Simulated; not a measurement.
# V2K2F6, r2SCAN: a self-consistent calculation at fixed positions

Program: an electronic-structure code (development build), plane waves with its own PAW datasets. The cell is a slab in vacuum. It was generated, and needn't be a real material.

## Input

Lengths are in Å, energies in eV and positions fractional. Keys for the starting density, mixing and convergence are left out.

```yaml
crystal:
  lattice:
    - [5.819571, 0.0, 0.0]
    - [-2.868203, 5.854865, 0.0]
    - [0.0, 0.0, 20.94704373]
  atoms:
    - { symbol: V, position: [0.070771, 0.937044, 0.40578519], spin: 2.0 }
    - { symbol: V, position: [0.44971, 0.69434, 0.52758485], spin: 2.0 }
    - { symbol: K, position: [0.796055, 0.352901, 0.47611555] }
    - { symbol: K, position: [0.171359, 0.114054, 0.59421482] }
    - { symbol: F, position: [0.230152, 0.729617, 0.45295472] }
    - { symbol: F, position: [0.579913, 0.460112, 0.56675514] }
    - { symbol: F, position: [0.734497, 0.743097, 0.4554582] }
    - { symbol: F, position: [0.096161, 0.476261, 0.57420892] }
    - { symbol: F, position: [0.222843, 0.210928, 0.45292914] }
    - { symbol: F, position: [0.586326, 0.951334, 0.56753085] }
kpoints:
  mp_grid: { grid: [4, 3, 1], shift: [0.0, 0.0, 0.0] }
magnetization:
  spin_polarized: true
scf:
  occupations: { method: fermi_dirac }
hamiltonian:
  pseudopotentials: { kind: paw }
  xc: r2scan
efield:
  axis: 3
  dipole_correction: true
basis:
  ecutwfc: 500
```

## Result

- Free energy: -13785.5348 eV per cell, -1378.5535 eV per atom (its zero depends on the PAW datasets)
- Energy extrapolated to zero smearing: -13785.4921 eV per cell
- Valence electrons: 86
- k-points at the start of the run: 7
- Spin: collinear
- Total spin moment of the cell: about 6.0 μB

Electrons near each atom are the smooth valence density's integral over a sphere (radii in Å: V 1.40, K 1.40, F 0.96). The spheres may overlap, only waves up to 11 Å⁻¹ are summed, and the values aren't ionic charges. The spin moments are the program's own, from other spheres that don't overlap.

| Atom | Electrons | Spin moment, μB |
|---|---|---|
| V 1 | 12.01 | 2.11 |
| V 2 | 12.52 | 1.66 |
| K 3 | 7.84 | 0.00 |
| K 4 | 7.81 | 0.00 |
| F 5 | 6.72 | 0.01 |
| F 6 | 6.71 | 0.00 |
| F 7 | 6.72 | 0.02 |
| F 8 | 6.70 | 0.01 |
| F 9 | 6.73 | 0.01 |
| F 10 | 6.80 | 0.04 |

Long-wave Fourier components of the smooth valence density, as its integral over the cell times exp(-iG·r), in electrons:

| h k l | d, Å | Re | Im |
|---|---|---|---|
| 0 0 1 | 20.947 | -78.4 | 1.54 |
| 0 0 2 | 10.473 | 58.2 | -2.70 |
| 0 0 3 | 6.982 | -31.5 | 2.91 |
| 0 1 0 | 5.855 | 1.03 | 10.1 |
| 0 1 1 | 5.639 | 5.42 | -15.8 |
| 0 1 -1 | 5.639 | -3.73 | -3.93 |
| 0 0 4 | 5.237 | 5.68 | -1.71 |
| 1 0 0 | 5.226 | 0.22 | -11.0 |
| 1 -1 0 | 5.197 | 9.73 | 2.67 |
| 0 1 2 | 5.111 | -12.6 | 19.2 |
| 0 1 -2 | 5.111 | 1.69 | -0.93 |
| 1 0 1 | 5.071 | 0.88 | 0.82 |
| 1 0 -1 | 5.071 | 2.16 | 17.2 |
| 1 -1 1 | 5.044 | -15.1 | -6.98 |

This state isn't known to be the ground state.
